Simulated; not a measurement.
# TlAs, PBE0: a self-consistent calculation at fixed positions

Program: an electronic-structure code (development build), plane waves with its own PAW datasets. The cell is a known structure type with other elements put in, at an estimated volume. It was generated, and needn't be a real material.

## Input

Lengths are in Å, energies in eV and positions fractional. Keys for the starting density, mixing and convergence are left out.

```yaml
crystal:
  lattice:
    - [0.0, 3.017558, 3.017558]
    - [3.017558, 0.0, 3.017558]
    - [3.017558, 3.017558, 0.0]
  atoms:
    - { symbol: Tl, position: [0.5, 0.5, 0.5] }
    - { symbol: As, position: [0.0, 0.0, 0.0] }
kpoints:
  mp_grid: { grid: [3, 3, 3], shift: [0, 0, 0] }
magnetization:
  spin_polarized: false
scf:
  occupations: { method: fermi_dirac }
hamiltonian:
  pseudopotentials: { kind: paw }
  xc: pbe0
basis:
  ecutwfc: 420
```

## Result

The hybrid ran on the mesh above. Its free energy and density were then corrected to a 5×5×5 mesh, by adding the change that a PBE run showed between the two meshes.

- Free energy: -16301.0057 eV per cell, -8150.5028 eV per atom (its zero depends on the PAW datasets)
- Valence electrons: 28
- k-points at the start of the run: 4
- Spin: not polarised

Electrons near each atom are the smooth valence density's integral over a sphere (radii in Å: Tl 1.40, As 1.40). The spheres may overlap, only waves up to 11 Å⁻¹ are summed, and the values aren't ionic charges.

| Atom | Electrons |
|---|---|
| Tl 1 | 11.14 |
| As 2 | 13.83 |

Long-wave Fourier components of the smooth valence density, as its integral over the cell times exp(-iG·r), in electrons:

| h k l | d, Å | Re | Im |
|---|---|---|---|
| 0 0 1 | 3.484 | 3.04 | 0.00 |
| 0 1 0 | 3.484 | 3.04 | 0.00 |
| 1 0 0 | 3.484 | 3.04 | 0.00 |
| 1 1 1 | 3.484 | 3.04 | 0.00 |
| 0 1 1 | 3.018 | 17.0 | 0.00 |
| 1 0 1 | 3.018 | 17.0 | 0.00 |
| 1 1 0 | 3.018 | 17.0 | 0.00 |
| 0 1 -1 | 2.134 | 11.9 | 0.00 |
| 1 0 -1 | 2.134 | 11.9 | 0.00 |
| 1 1 2 | 2.134 | 11.9 | 0.00 |
| 1 2 1 | 2.134 | 11.9 | 0.00 |
| 1 -1 0 | 2.134 | 11.9 | 0.00 |
| 2 1 1 | 2.134 | 11.9 | 0.00 |
| 0 1 2 | 1.820 | 3.25 | 0.00 |

This state isn't known to be the ground state.
